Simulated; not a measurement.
# Si4Cu4Tb3, r2SCAN: a self-consistent calculation at fixed positions

Program: an electronic-structure code (development build), plane waves with its own PAW datasets. The cell is strained, with displaced atoms. It was generated, and needn't be a real material.

## Input

Lengths are in Å, energies in eV and positions fractional. Keys for the starting density, mixing and convergence are left out.

```yaml
crystal:
  lattice:
    - [-0.105688, 0.065088, 4.138576]
    - [0.024276, -6.716031, -0.103042]
    - [7.015483, 3.30002, -2.193187]
  atoms:
    - { symbol: Si, position: [0.225643, 0.729761, 0.424162] }
    - { symbol: Si, position: [0.788458, 0.27211, 0.564886] }
    - { symbol: Cu, position: [0.358574, 0.126997, 0.655744] }
    - { symbol: Cu, position: [0.670739, 0.852003, 0.352795] }
    - { symbol: Cu, position: [0.307068, 0.501303, 0.668291] }
    - { symbol: Cu, position: [0.68527, 0.466812, 0.345045] }
    - { symbol: Si, position: [0.498317, 0.796354, 0.991948] }
    - { symbol: Si, position: [0.548724, 0.16243, 0.987533] }
    - { symbol: Tb, position: [0.143769, 0.146464, 0.295378] }
    - { symbol: Tb, position: [0.899426, 0.892176, 0.776149] }
    - { symbol: Tb, position: [0.990972, 0.469559, 0.972865] }
kpoints:
  mp_grid: { grid: [5, 3, 3], shift: [0.5, 0.5, 0.5] }
magnetization:
  spin_polarized: false
scf:
  occupations: { method: fermi_dirac }
  lower_state_search: standard
hamiltonian:
  pseudopotentials: { kind: paw }
  xc: r2scan
basis:
  ecutwfc: 500
```

## Result

- Free energy: -58940.4607 eV per cell, -5358.2237 eV per atom (its zero depends on the PAW datasets)
- Energy extrapolated to zero smearing: -58940.3054 eV per cell
- Valence electrons: 149
- k-points at the start of the run: 23
- Spin: not polarised

Electrons near each atom are the smooth valence density's integral over a sphere (radii in Å: Si 1.40, Cu 1.40, Tb 1.40). The spheres may overlap, only waves up to 11 Å⁻¹ are summed, and the values aren't ionic charges.

| Atom | Electrons |
|---|---|
| Si 1 | 3.38 |
| Si 2 | 3.63 |
| Cu 3 | 18.83 |
| Cu 4 | 18.74 |
| Cu 5 | 18.72 |
| Cu 6 | 18.57 |
| Si 7 | 3.44 |
| Si 8 | 3.56 |
| Tb 9 | 16.87 |
| Tb 10 | 16.91 |
| Tb 11 | 16.82 |

Long-wave Fourier components of the smooth valence density, as its integral over the cell times exp(-iG·r), in electrons:

| h k l | d, Å | Re | Im |
|---|---|---|---|
| 0 0 1 | 6.968 | -24.4 | 4.90 |
| 0 1 0 | 6.063 | -3.76 | -7.57 |
| 0 1 -1 | 6.034 | -7.34 | 2.00 |
| 1 0 -1 | 4.018 | -1.58 | 0.29 |
| 1 0 0 | 3.909 | 0.47 | 0.02 |
| 0 1 1 | 3.831 | -6.91 | 3.71 |
| 0 1 -2 | 3.809 | -2.53 | -1.09 |
| 1 -1 0 | 3.569 | 24.8 | 0.03 |
| 0 0 2 | 3.484 | -29.6 | 17.7 |
| 1 1 -1 | 3.472 | 39.2 | 1.12 |
| 0 2 -1 | 3.357 | -4.03 | -6.96 |
| 1 -1 -1 | 3.239 | -20.6 | 6.61 |
| 1 0 -2 | 3.168 | 47.9 | -6.29 |
| 1 1 -2 | 3.158 | -29.6 | -5.44 |

This state isn't known to be the ground state.
